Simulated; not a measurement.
# Sn2Lu2Ag2, PBE0: a self-consistent calculation at fixed positions

Program: an electronic-structure code (development build), plane waves with its own PAW datasets. The cell is strained, with displaced atoms. It was generated, and needn't be a real material.

## Input

Lengths are in Å, energies in eV and positions fractional. Keys for the starting density, mixing and convergence are left out.

```yaml
crystal:
  lattice:
    - [4.712659, 0.068487, 0.001583]
    - [-2.297019, 4.088494, 0.011913]
    - [0.002469, 0.022889, 7.406376]
  atoms:
    - { symbol: Sn, position: [0.25365, 0.640921, 0.294894] }
    - { symbol: Sn, position: [0.775238, 0.40693, 0.787462] }
    - { symbol: Lu, position: [0.016963, 0.962583, 0.990255] }
    - { symbol: Lu, position: [0.06569, 0.022528, 0.563017] }
    - { symbol: Ag, position: [0.334482, 0.687148, 0.729151] }
    - { symbol: Ag, position: [0.664015, 0.316878, 0.158632] }
kpoints:
  mp_grid: { grid: [3, 3, 1], shift: [0, 0, 0] }
magnetization:
  spin_polarized: false
scf:
  occupations: { method: fermi_dirac }
hamiltonian:
  pseudopotentials: { kind: paw }
  xc: pbe0
basis:
  ecutwfc: 420
```

## Result

The hybrid ran on the mesh above. Its free energy and density were then corrected to a 4×5×3 mesh, by adding the change that a PBE run showed between the two meshes.

- Free energy: -56702.5140 eV per cell, -9450.4190 eV per atom (its zero depends on the PAW datasets)
- Valence electrons: 116
- k-points at the start of the run: 5
- Spin: not polarised

Electrons near each atom are the smooth valence density's integral over a sphere (radii in Å: Sn 1.40, Lu 1.40, Ag 1.40). The spheres may overlap, only waves up to 11 Å⁻¹ are summed, and the values aren't ionic charges.

| Atom | Electrons |
|---|---|
| Sn 1 | 12.28 |
| Sn 2 | 12.62 |
| Lu 3 | 22.85 |
| Lu 4 | 22.81 |
| Ag 5 | 18.38 |
| Ag 6 | 18.19 |

Long-wave Fourier components of the smooth valence density, as the integral over the cell of the density times exp(-iG·r), in electrons:

| h k l | d, Å | Re | Im |
|---|---|---|---|
| 0 0 1 | 7.406 | 8.47 | 13.1 |
| 1 0 0 | 4.142 | 24.0 | -10.3 |
| 0 1 0 | 4.121 | 12.0 | 4.29 |
| 1 -1 0 | 4.040 | 5.42 | -13.2 |
| 0 0 2 | 3.703 | -4.22 | -18.6 |
| 1 0 1 | 3.621 | 7.47 | 26.6 |
| 0 1 1 | 3.611 | -12.6 | 0.72 |
| 1 0 -1 | 3.610 | -7.09 | 9.47 |
| 0 1 -1 | 3.592 | 9.55 | -11.0 |
| 1 -1 -1 | 3.551 | 4.22 | -19.8 |
| 1 -1 1 | 3.543 | -7.73 | -5.59 |
| 1 0 2 | 2.766 | 36.6 | -1.94 |
| 0 1 2 | 2.763 | 32.6 | -14.6 |
| 1 0 -2 | 2.756 | 30.9 | 0.21 |

This state isn't known to be the ground state.
